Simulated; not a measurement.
# Cd2Ag, r2SCAN: a self-consistent calculation at fixed positions

Program: an electronic-structure code (development build), plane waves with its own PAW datasets. The cell is a known structure type with other elements put in, at an estimated volume. It was generated, and needn't be a real material.

## Input

Lengths are in Å, energies in eV and positions fractional. Keys for the starting density, mixing and convergence are left out.

```yaml
crystal:
  lattice:
    - [0.0, 3.79765, 0.0]
    - [3.79765, 0.0, 0.0]
    - [1.898825, 1.898825, -4.872016]
  atoms:
    - { symbol: Cd, position: [0.333, 0.333, 0.334] }
    - { symbol: Cd, position: [0.667, 0.667, 0.666] }
    - { symbol: Ag, position: [0.0, 0.0, 0.0] }
kpoints:
  mp_grid: { grid: [5, 5, 4], shift: [0.5, 0.5, 0.5] }
magnetization:
  spin_polarized: false
scf:
  occupations: { method: fermi_dirac }
  lower_state_search: "off"
hamiltonian:
  pseudopotentials: { kind: paw }
  xc: r2scan
basis:
  ecutwfc: 500
```

## Result

- Free energy: -24140.0165 eV per cell, -8046.6722 eV per atom (its zero depends on the PAW datasets)
- Energy extrapolated to zero smearing: -24139.9944 eV per cell
- Valence electrons: 59
- k-points at the start of the run: 30
- Spin: not polarised

Electrons near each atom are the smooth valence density's integral over a sphere (radii in Å: Cd 1.40, Ag 1.40). The spheres may overlap, only waves up to 11 Å⁻¹ are summed, and the values aren't ionic charges.

| Atom | Electrons |
|---|---|
| Cd 1 | 18.63 |
| Cd 2 | 18.63 |
| Ag 3 | 17.92 |

Long-wave Fourier components of the smooth valence density, as its integral over the cell times exp(-iG·r), in electrons:

| h k l | d, Å | Re | Im |
|---|---|---|---|
| 0 0 1 | 4.872 | -0.94 | 0.00 |
| 0 1 0 | 3.538 | -0.73 | 0.00 |
| 0 1 1 | 3.538 | -0.73 | 0.00 |
| 1 0 0 | 3.538 | -0.73 | 0.00 |
| 1 0 1 | 3.538 | -0.73 | 0.00 |
| 1 1 1 | 2.685 | 36.4 | 0.00 |
| 1 -1 0 | 2.685 | 36.4 | 0.00 |
| 0 1 2 | 2.468 | 33.8 | 0.00 |
| 0 1 -1 | 2.468 | 33.8 | 0.00 |
| 1 0 2 | 2.468 | 33.8 | 0.00 |
| 1 0 -1 | 2.468 | 33.8 | 0.00 |
| 0 0 2 | 2.436 | -0.66 | 0.00 |
| 1 1 0 | 2.352 | -0.94 | 0.00 |
| 1 1 2 | 2.352 | -0.94 | 0.00 |

This state isn't known to be the ground state.
